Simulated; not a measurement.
# Ag5O6Sn2, PBE: a self-consistent calculation at fixed positions

Program: an electronic-structure code (development build), plane waves with its own PAW datasets. The cell is a known structure type with other elements put in, at an estimated volume. It was generated, and needn't be a real material.

## Input

Lengths are in Å, energies in eV and positions fractional. Keys for the starting density, mixing and convergence are left out.

```yaml
crystal:
  lattice:
    - [2.951352, 5.111887, 0.0]
    - [-2.951352, 5.111887, 0.0]
    - [0.0, 0.0, 6.388716]
  atoms:
    - { symbol: Ag, position: [0.0, 0.0, 0.264] }
    - { symbol: O, position: [0.397, 0.603, 0.829] }
    - { symbol: O, position: [0.0, 0.397, 0.829] }
    - { symbol: O, position: [0.603, 0.0, 0.829] }
    - { symbol: O, position: [0.603, 0.397, 0.215] }
    - { symbol: O, position: [0.0, 0.603, 0.215] }
    - { symbol: O, position: [0.397, 0.0, 0.215] }
    - { symbol: Ag, position: [0.5, 0.5, 0.522] }
    - { symbol: Ag, position: [0.0, 0.5, 0.522] }
    - { symbol: Ag, position: [0.5, 0.0, 0.522] }
    - { symbol: Sn, position: [0.3333, 0.3334, 0.022] }
    - { symbol: Sn, position: [0.6667, 0.6666, 0.022] }
    - { symbol: Ag, position: [0.0, 0.0, 0.736] }
kpoints:
  mp_grid: { grid: [4, 4, 3], shift: [0.0, 0.0, 0.5] }
magnetization:
  spin_polarized: false
scf:
  occupations: { method: gaussian, width: 0.0191 }
  lower_state_search: "off"
hamiltonian:
  pseudopotentials: { kind: paw }
  xc: pbe
basis:
  ecutwfc: 420
```

## Result

- Free energy: -53400.2616 eV per cell, -4107.7124 eV per atom (its zero depends on the PAW datasets)
- Energy extrapolated to zero smearing: -53400.2607 eV per cell
- Valence electrons: 159
- k-points at the start of the run: 17
- Spin: not polarised

Electrons near each atom are the smooth valence density's integral over a sphere (radii in Å: Ag 1.40, O 0.95, Sn 1.40). The spheres may overlap, only waves up to 11 Å⁻¹ are summed, and the values aren't ionic charges.

| Atom | Electrons |
|---|---|
| Ag 1 | 17.90 |
| O 2 | 5.62 |
| O 3 | 5.62 |
| O 4 | 5.62 |
| O 5 | 5.63 |
| O 6 | 5.63 |
| O 7 | 5.63 |
| Ag 8 | 18.21 |
| Ag 9 | 18.21 |
| Ag 10 | 18.20 |
| Sn 11 | 12.28 |
| Sn 12 | 12.28 |
| Ag 13 | 17.87 |

Long-wave Fourier components of the smooth valence density, as its integral over the cell times exp(-iG·r), in electrons:

| h k l | d, Å | Re | Im |
|---|---|---|---|
| 0 0 1 | 6.389 | -18.5 | 2.16 |
| 0 1 0 | 5.112 | -1.28 | 0.00 |
| 1 1 0 | 5.112 | -1.27 | 0.00 |
| 1 0 0 | 5.112 | -1.27 | 0.00 |
| 0 1 1 | 3.991 | 0.22 | -0.40 |
| 0 1 -1 | 3.991 | 0.22 | 0.40 |
| 1 1 1 | 3.991 | 0.23 | -0.40 |
| 1 1 -1 | 3.991 | 0.23 | 0.40 |
| 1 0 1 | 3.991 | 0.23 | -0.40 |
| 1 0 -1 | 3.991 | 0.23 | 0.40 |
| 0 0 2 | 3.194 | 8.34 | -9.74 |
| 1 2 0 | 2.951 | 16.8 | 0.00 |
| 1 -1 0 | 2.951 | 16.8 | 0.00 |
| 2 1 0 | 2.951 | 16.8 | 0.00 |

This state isn't known to be the ground state.
